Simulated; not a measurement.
# V2F4, PBE +U: a self-consistent calculation at fixed positions

Program: an electronic-structure code (development build), plane waves with its own PAW datasets. The cell is a known structure type with other elements put in, at an estimated volume. It was generated, and needn't be a real material.

## Input

Lengths are in Å, energies in eV and positions fractional. Keys for the starting density, mixing and convergence are left out.

```yaml
crystal:
  lattice:
    - [4.96022087, 0.0, 0.0]
    - [0.0, 4.96022087, 0.0]
    - [0.0, 0.0, 3.2606095]
  atoms:
    - { symbol: V, position: [0.0, 0.0, 0.0], spin: 2.0 }
    - { symbol: V, position: [0.5, 0.5, 0.5], spin: -2.0 }
    - { symbol: F, position: [0.304, 0.304, 0.0] }
    - { symbol: F, position: [0.696, 0.696, 0.0] }
    - { symbol: F, position: [0.804, 0.196, 0.5] }
    - { symbol: F, position: [0.196, 0.804, 0.5] }
kpoints:
  mp_grid: { grid: [4, 4, 6], shift: [0.0, 0.0, 0.5] }
magnetization:
  spin_polarized: true
scf:
  occupations: { method: gaussian, width: 0.0139 }
hamiltonian:
  pseudopotentials: { kind: paw }
  xc: pbe
  hubbard:
    sites: [{ species: V, l: d, u_eff: 6.54 }]
    projectors: all-electron-ortho-atomic
basis:
  ecutwfc: 420
```

## Result

- Free energy: -9058.9955 eV per cell, -1509.8326 eV per atom (its zero depends on the PAW datasets)
- Energy extrapolated to zero smearing: -9058.9955 eV per cell
- Valence electrons: 54
- k-points at the start of the run: 21
- Spin: collinear
- Total spin moment of the cell: about 0.0 μB

Electrons near each atom are the smooth valence density's integral over a sphere (radii in Å: V 1.40, F 0.96). The spheres may overlap, only waves up to 11 Å⁻¹ are summed, and the values aren't ionic charges. The spin moments are the program's own, from other spheres that don't overlap.

| Atom | Electrons | Spin moment, μB |
|---|---|---|
| V 1 | 11.97 | 2.33 |
| V 2 | 11.97 | -2.33 |
| F 3 | 6.76 | 0.00 |
| F 4 | 6.76 | 0.00 |
| F 5 | 6.76 | 0.00 |
| F 6 | 6.76 | 0.00 |

Long-wave Fourier components of the smooth valence density, as its integral over the cell times exp(-iG·r), in electrons:

| h k l | d, Å | Re | Im |
|---|---|---|---|
| 1 1 0 | 3.507 | 20.8 | 0.00 |
| 1 -1 0 | 3.507 | 20.8 | 0.00 |
| 0 1 1 | 2.725 | 8.66 | 0.00 |
| 0 1 -1 | 2.725 | 8.66 | 0.00 |
| 1 0 1 | 2.725 | 8.66 | 0.00 |
| 1 0 -1 | 2.725 | 8.66 | 0.00 |
| 0 2 0 | 2.480 | -0.64 | 0.00 |
| 2 0 0 | 2.480 | -0.64 | 0.00 |
| 1 1 1 | 2.388 | -16.8 | 0.00 |
| 1 1 -1 | 2.388 | -16.8 | 0.00 |
| 1 -1 1 | 2.388 | 16.8 | 0.00 |
| 1 -1 -1 | 2.388 | 16.8 | 0.00 |
| 1 2 0 | 2.218 | 10.5 | 0.00 |
| 1 -2 0 | 2.218 | -10.5 | 0.00 |

This state isn't known to be the ground state.
